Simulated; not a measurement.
# Pt4Zr4Ge4, r2SCAN: a self-consistent calculation at fixed positions

Program: an electronic-structure code (development build), plane waves with its own PAW datasets. The cell is strained, with displaced atoms. It was generated, and needn't be a real material.

## Input

Lengths are in Å, energies in eV and positions fractional. Keys for the starting density, mixing and convergence are left out.

```yaml
crystal:
  lattice:
    - [6.868519, 0.010867, -0.064621]
    - [0.006488, 4.115842, 0.03252]
    - [-0.074391, 0.062703, 7.901085]
  atoms:
    - { symbol: Pt, position: [0.166853, 0.299362, 0.082272] }
    - { symbol: Pt, position: [0.386321, 0.803679, 0.567982] }
    - { symbol: Pt, position: [0.633085, 0.242123, 0.441832] }
    - { symbol: Pt, position: [0.82725, 0.687736, 0.972539] }
    - { symbol: Zr, position: [0.987873, 0.204274, 0.629717] }
    - { symbol: Zr, position: [0.483853, 0.822873, 0.173297] }
    - { symbol: Zr, position: [0.539253, 0.247054, 0.850453] }
    - { symbol: Zr, position: [0.98426, 0.690814, 0.340243] }
    - { symbol: Ge, position: [0.247208, 0.191426, 0.356117] }
    - { symbol: Ge, position: [0.257961, 0.772517, 0.874189] }
    - { symbol: Ge, position: [0.719363, 0.306454, 0.116895] }
    - { symbol: Ge, position: [0.748541, 0.762086, 0.652723] }
kpoints:
  mp_grid: { grid: [3, 5, 3], shift: [0.5, 0.0, 0.0] }
magnetization:
  spin_polarized: false
scf:
  occupations: { method: fermi_dirac }
  lower_state_search: "off"
hamiltonian:
  pseudopotentials: { kind: paw }
  xc: r2scan
basis:
  ecutwfc: 500
```

## Result

- Free energy: -84145.6278 eV per cell, -7012.1356 eV per atom (its zero depends on the PAW datasets)
- Energy extrapolated to zero smearing: -84145.5601 eV per cell
- Valence electrons: 176
- k-points at the start of the run: 23
- Spin: not polarised

Electrons near each atom are the smooth valence density's integral over a sphere (radii in Å: Pt 1.40, Zr 1.40, Ge 1.40). The spheres may overlap, only waves up to 11 Å⁻¹ are summed, and the values aren't ionic charges.

| Atom | Electrons |
|---|---|
| Pt 1 | 17.12 |
| Pt 2 | 17.09 |
| Pt 3 | 17.07 |
| Pt 4 | 17.36 |
| Zr 5 | 10.03 |
| Zr 6 | 10.07 |
| Zr 7 | 10.05 |
| Zr 8 | 9.94 |
| Ge 9 | 13.59 |
| Ge 10 | 13.09 |
| Ge 11 | 14.00 |
| Ge 12 | 13.37 |

Long-wave Fourier components of the smooth valence density, as the integral over the cell of the density times exp(-iG·r), in electrons:

| h k l | d, Å | Re | Im |
|---|---|---|---|
| 0 0 1 | 7.899 | 1.68 | -5.54 |
| 1 0 0 | 6.868 | -10.2 | 4.72 |
| 1 0 -1 | 5.232 | 16.3 | 4.00 |
| 1 0 1 | 5.135 | 4.42 | -1.81 |
| 0 1 0 | 4.115 | 1.47 | -0.89 |
| 0 0 2 | 3.950 | 22.5 | -7.50 |
| 0 1 1 | 3.674 | -42.0 | 6.76 |
| 0 1 -1 | 3.626 | 10.8 | -2.87 |
| 1 1 0 | 3.535 | -12.3 | -11.3 |
| 1 -1 0 | 3.525 | -9.27 | -12.0 |
| 1 0 -2 | 3.452 | -14.7 | 7.36 |
| 2 0 0 | 3.434 | -27.4 | -3.45 |
| 1 0 2 | 3.396 | 12.2 | 4.38 |
| 1 -1 -1 | 3.247 | 9.48 | -4.78 |

This state isn't known to be the ground state.
